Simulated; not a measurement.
# K2Cu4Se8Ta2, r2SCAN: a self-consistent calculation at fixed positions

Program: an electronic-structure code (development build), plane waves with its own PAW datasets. The cell is a slab in vacuum. It was generated, and needn't be a real material.

## Input

Lengths are in Å, energies in eV and positions fractional. Keys for the starting density, mixing and convergence are left out.

```yaml
crystal:
  lattice:
    - [12.898301, 0.0, 0.0]
    - [-0.195236, 7.862902, 0.0]
    - [0.0, 0.0, 20.99573301]
  atoms:
    - { symbol: K, position: [0.764095, 0.752792, 0.48616689] }
    - { symbol: K, position: [0.463133, 0.250588, 0.46904979] }
    - { symbol: Cu, position: [0.049756, 0.996791, 0.42589806] }
    - { symbol: Cu, position: [0.042014, 0.494802, 0.42926826] }
    - { symbol: Se, position: [0.500563, 0.747827, 0.44508862] }
    - { symbol: Se, position: [0.731196, 0.257856, 0.50017159] }
    - { symbol: Ta, position: [0.462256, 0.744021, 0.56170001] }
    - { symbol: Ta, position: [0.918247, 0.251423, 0.49006099] }
    - { symbol: Se, position: [0.992265, 0.995914, 0.54125817] }
    - { symbol: Se, position: [0.229816, 0.000548, 0.40484417] }
    - { symbol: Se, position: [0.991173, 0.513747, 0.54209088] }
    - { symbol: Se, position: [0.231896, 0.491408, 0.40693592] }
    - { symbol: Cu, position: [0.307463, 0.736154, 0.454713] }
    - { symbol: Cu, position: [0.067356, 0.249528, 0.59515584] }
    - { symbol: Se, position: [0.264384, 0.750094, 0.57668544] }
    - { symbol: Se, position: [0.255062, 0.249416, 0.57671316] }
kpoints:
  mp_grid: { grid: [2, 3, 1], shift: [0.0, 0.0, 0.0] }
magnetization:
  spin_polarized: false
scf:
  occupations: { method: fermi_dirac }
  lower_state_search: "off"
hamiltonian:
  pseudopotentials: { kind: paw }
  xc: r2scan
efield:
  axis: 3
  dipole_correction: true
basis:
  ecutwfc: 500
```

## Result

- Free energy: -93319.7216 eV per cell, -5832.4826 eV per atom (its zero depends on the PAW datasets)
- Energy extrapolated to zero smearing: -93319.4636 eV per cell
- Valence electrons: 248
- k-points at the start of the run: 4
- Spin: not polarised

Electrons near each atom are the smooth valence density's integral over a sphere (radii in Å: K 1.40, Cu 1.40, Se 1.40, Ta 1.40). The spheres may overlap, only waves up to 11 Å⁻¹ are summed, and the values aren't ionic charges.

| Atom | Electrons |
|---|---|
| K 1 | 7.78 |
| K 2 | 7.76 |
| Cu 3 | 18.23 |
| Cu 4 | 18.23 |
| Se 5 | 15.02 |
| Se 6 | 15.03 |
| Ta 7 | 10.82 |
| Ta 8 | 11.04 |
| Se 9 | 15.07 |
| Se 10 | 14.84 |
| Se 11 | 15.05 |
| Se 12 | 14.85 |
| Cu 13 | 18.40 |
| Cu 14 | 18.29 |
| Se 15 | 14.83 |
| Se 16 | 14.71 |

Long-wave Fourier components of the smooth valence density, as the integral over the cell of the density times exp(-iG·r), in electrons:

| h k l | d, Å | Re | Im |
|---|---|---|---|
| 0 0 1 | 20.996 | -225 | -9.85 |
| 1 0 0 | 12.894 | 53.0 | -71.5 |
| 1 0 1 | 10.988 | -53.6 | 61.3 |
| 1 0 -1 | 10.988 | -40.1 | 56.4 |
| 0 0 2 | 10.498 | 165 | 17.1 |
| 1 0 2 | 8.141 | 41.4 | -30.6 |
| 1 0 -2 | 8.141 | 19.5 | -20.7 |
| 0 1 0 | 7.863 | -2.75 | 0.05 |
| 0 1 1 | 7.364 | 16.5 | -1.22 |
| 0 1 -1 | 7.364 | -10.6 | -0.89 |
| 0 0 3 | 6.999 | -85.6 | -20.4 |
| 1 -1 0 | 6.788 | -20.4 | 47.1 |
| 1 1 0 | 6.640 | 22.8 | -47.1 |
| 1 -1 1 | 6.459 | 14.0 | -36.0 |

This state isn't known to be the ground state.
